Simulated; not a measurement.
# Cu4N6, r2SCAN: a self-consistent calculation at fixed positions

Program: an electronic-structure code (development build), plane waves with its own PAW datasets. The cell is a known structure type with other elements put in, at an estimated volume. It was generated, and needn't be a real material.

## Input

Lengths are in Å, energies in eV and positions fractional. Keys for the starting density, mixing and convergence are left out.

```yaml
crystal:
  lattice:
    - [2.36110868, 4.08955877, 0.0]
    - [-2.36110868, 4.08955877, 0.0]
    - [0.0, -2.72636853, 4.37978755]
  atoms:
    - { symbol: Cu, position: [0.3447, 0.3447, 0.0341] }
    - { symbol: Cu, position: [0.1553, 0.1553, 0.4659] }
    - { symbol: Cu, position: [0.6553, 0.6553, 0.9659] }
    - { symbol: Cu, position: [0.8447, 0.8447, 0.5341] }
    - { symbol: "N", position: [0.5705, 0.9295, 0.75] }
    - { symbol: "N", position: [0.25, 0.5705, 0.75] }
    - { symbol: "N", position: [0.9295, 0.25, 0.75] }
    - { symbol: "N", position: [0.4295, 0.0705, 0.25] }
    - { symbol: "N", position: [0.75, 0.4295, 0.25] }
    - { symbol: "N", position: [0.0705, 0.75, 0.25] }
kpoints:
  mp_grid: { grid: [5, 5, 4], shift: [0.5, 0.5, 0.5] }
magnetization:
  spin_polarized: false
scf:
  occupations: { method: fermi_dirac }
  lower_state_search: "off"
hamiltonian:
  pseudopotentials: { kind: paw }
  xc: r2scan
basis:
  ecutwfc: 500
```

## Result

- Free energy: -28818.9888 eV per cell, -2881.8989 eV per atom (its zero depends on the PAW datasets)
- Energy extrapolated to zero smearing: -28818.8932 eV per cell
- Valence electrons: 106
- k-points at the start of the run: 30
- Spin: not polarised

Electrons near each atom are the smooth valence density's integral over a sphere (radii in Å: Cu 1.40, N 1.02). The spheres may overlap, only waves up to 11 Å⁻¹ are summed, and the values aren't ionic charges.

| Atom | Electrons |
|---|---|
| Cu 1 | 20.20 |
| Cu 2 | 20.20 |
| Cu 3 | 20.20 |
| Cu 4 | 20.20 |
| N 5 | 4.85 |
| N 6 | 4.85 |
| N 7 | 4.85 |
| N 8 | 4.85 |
| N 9 | 4.85 |
| N 10 | 4.85 |

Long-wave Fourier components of the smooth valence density, as its integral over the cell times exp(-iG·r), in electrons:

| h k l | d, Å | Re | Im |
|---|---|---|---|
| 1 0 -1 | 3.472 | -23.7 | 0.00 |
| 0 1 -1 | 3.472 | -23.7 | 0.00 |
| 1 1 0 | 3.472 | -23.7 | 0.00 |
| 0 1 1 | 2.561 | -37.6 | 0.00 |
| 1 0 1 | 2.561 | -37.6 | 0.00 |
| 1 1 -2 | 2.561 | -37.6 | 0.00 |
| 1 -1 0 | 2.361 | 43.0 | 0.00 |
| 2 1 -1 | 2.361 | 43.0 | 0.00 |
| 1 2 -1 | 2.361 | 43.0 | 0.00 |
| 0 0 2 | 2.190 | 29.8 | 0.00 |
| 1 -1 1 | 2.078 | -11.2 | 0.00 |
| 1 -1 -1 | 2.078 | 11.2 | 0.00 |
| 1 2 -2 | 2.078 | 11.2 | 0.00 |
| 2 1 0 | 2.078 | 11.2 | 0.00 |

This state isn't known to be the ground state.
